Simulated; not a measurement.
# Ag2Br6, a composed functional: a self-consistent calculation at fixed positions

Program: an electronic-structure code (development build), plane waves with its own PAW datasets. The cell is a known structure type with other elements put in, at an estimated volume. It was generated, and needn't be a real material.

## Input

Lengths are in Å, energies in eV and positions fractional. Keys for the starting density, mixing and convergence are left out.

```yaml
crystal:
  lattice:
    - [3.480819, 6.008863, 0.0]
    - [3.480819, -6.008863, 0.0]
    - [2.301177, 0.0, -6.041687]
  atoms:
    - { symbol: Ag, position: [0.1662, 0.8338, 0.0] }
    - { symbol: Ag, position: [0.8338, 0.1662, 0.0] }
    - { symbol: Br, position: [0.2199, 0.2199, 0.7525] }
    - { symbol: Br, position: [0.7801, 0.7801, 0.2475] }
    - { symbol: Br, position: [0.4187, 0.0635, 0.2463] }
    - { symbol: Br, position: [0.9365, 0.5813, 0.7537] }
    - { symbol: Br, position: [0.5813, 0.9365, 0.7537] }
    - { symbol: Br, position: [0.0635, 0.4187, 0.2463] }
kpoints:
  mp_grid: { grid: [2, 2, 2], shift: [0, 0, 0] }
magnetization:
  spin_polarized: false
scf:
  occupations: { method: fermi_dirac, width: 0.0134 }
hamiltonian:
  pseudopotentials: { kind: paw }
  xc:
    exchange: hjs_pbesol
    correlation: pbesol
    exx: { coeff: 0.174, omega: 0.18 }
basis:
  ecutwfc: 420
```

## Result

The hybrid ran on the mesh above. Its free energy and density were then corrected to a 3×3×3 mesh, by adding the change that a PBEsol run showed between the two meshes.

- Free energy: -31555.4910 eV per cell, -3944.4364 eV per atom (its zero depends on the PAW datasets)
- Valence electrons: 80
- k-points at the start of the run: 6
- Spin: not polarised

Electrons near each atom are the smooth valence density's integral over a sphere (radii in Å: Ag 1.40, Br 1.40). The spheres may overlap, only waves up to 11 Å⁻¹ are summed, and the values aren't ionic charges.

| Atom | Electrons |
|---|---|
| Ag 1 | 17.93 |
| Ag 2 | 17.93 |
| Br 3 | 5.93 |
| Br 4 | 5.93 |
| Br 5 | 5.91 |
| Br 6 | 5.91 |
| Br 7 | 5.91 |
| Br 8 | 5.91 |

Long-wave Fourier components of the smooth valence density, as its integral over the cell times exp(-iG·r), in electrons:

| h k l | d, Å | Re | Im |
|---|---|---|---|
| 0 0 1 | 6.042 | 34.4 | 0.00 |
| 1 -1 0 | 6.009 | -19.1 | 0.00 |
| 0 1 0 | 5.721 | 19.2 | 0.00 |
| 1 0 0 | 5.721 | 19.2 | 0.00 |
| 0 1 1 | 5.010 | 17.2 | 0.00 |
| 1 0 1 | 5.010 | 17.2 | 0.00 |
| 1 -1 1 | 4.261 | -15.0 | 0.00 |
| 1 -1 -1 | 4.261 | -15.0 | 0.00 |
| 0 1 -1 | 3.626 | 13.3 | 0.00 |
| 1 0 -1 | 3.626 | 13.3 | 0.00 |
| 1 1 1 | 3.416 | 27.8 | 0.00 |
| 1 -2 0 | 3.411 | -26.7 | 0.00 |
| 2 -1 0 | 3.411 | -26.7 | 0.00 |
| 1 1 0 | 3.253 | 7.82 | 0.00 |

This state isn't known to be the ground state.
